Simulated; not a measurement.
# NiSe, a composed functional: a self-consistent calculation at fixed positions

Program: an electronic-structure code (development build), plane waves with its own PAW datasets. The cell is a known structure type with other elements put in, at an estimated volume. It was generated, and needn't be a real material.

## Input

Lengths are in Å, energies in eV and positions fractional. Keys for the starting density, mixing and convergence are left out.

```yaml
crystal:
  lattice:
    - [0.0, 2.647245, 2.647245]
    - [2.647245, 0.0, 2.647245]
    - [2.647245, 2.647245, 0.0]
  atoms:
    - { symbol: Ni, position: [0.0, 0.0, 0.0], spin: 2.0 }
    - { symbol: Se, position: [0.5, 0.5, 0.5] }
kpoints:
  mp_grid: { grid: [6, 6, 6], shift: [0, 0, 0] }
magnetization:
  spin_polarized: true
scf:
  occupations: { method: fermi_dirac }
hamiltonian:
  pseudopotentials: { kind: paw }
  xc:
    exchange: pbe
    correlation: pbe
    exx: [{ coeff: 0.209, omega: 0.634 }, { coeff: 0.14 }]
basis:
  ecutwfc: 420
```

## Result

- Free energy: -11308.8855 eV per cell, -5654.4428 eV per atom (its zero depends on the PAW datasets)
- Energy extrapolated to zero smearing: -11308.8798 eV per cell
- Valence electrons: 34
- k-points at the start of the run: 16
- Spin: collinear
- Total spin moment of the cell: about 1.9 μB

Electrons near each atom are the smooth valence density's integral over a sphere (radii in Å: Ni 1.38, Se 1.40). The spheres may overlap, only waves up to 11 Å⁻¹ are summed, and the values aren't ionic charges. The spin moments are the program's own, from other spheres that don't overlap.

| Atom | Electrons | Spin moment, μB |
|---|---|---|
| Ni 1 | 17.12 | 1.59 |
| Se 2 | 15.15 | 0.24 |

Long-wave Fourier components of the smooth valence density, as the integral over the cell of the density times exp(-iG·r), in electrons:

| h k l | d, Å | Re | Im |
|---|---|---|---|
| 0 0 1 | 3.057 | 2.55 | 0.00 |
| 0 1 0 | 3.057 | 2.55 | 0.00 |
| 1 0 0 | 3.057 | 2.55 | 0.00 |
| 1 1 1 | 3.057 | 2.55 | 0.00 |
| 0 1 1 | 2.647 | 22.6 | 0.00 |
| 1 0 1 | 2.647 | 22.6 | 0.00 |
| 1 1 0 | 2.647 | 22.6 | 0.00 |
| 0 1 -1 | 1.872 | 17.2 | 0.00 |
| 1 0 -1 | 1.872 | 17.2 | 0.00 |
| 1 1 2 | 1.872 | 17.2 | 0.00 |
| 1 -1 0 | 1.872 | 17.2 | 0.00 |
| 1 2 1 | 1.872 | 17.2 | 0.00 |
| 2 1 1 | 1.872 | 17.2 | 0.00 |
| 0 1 2 | 1.596 | 2.44 | 0.00 |

This state isn't known to be the ground state.
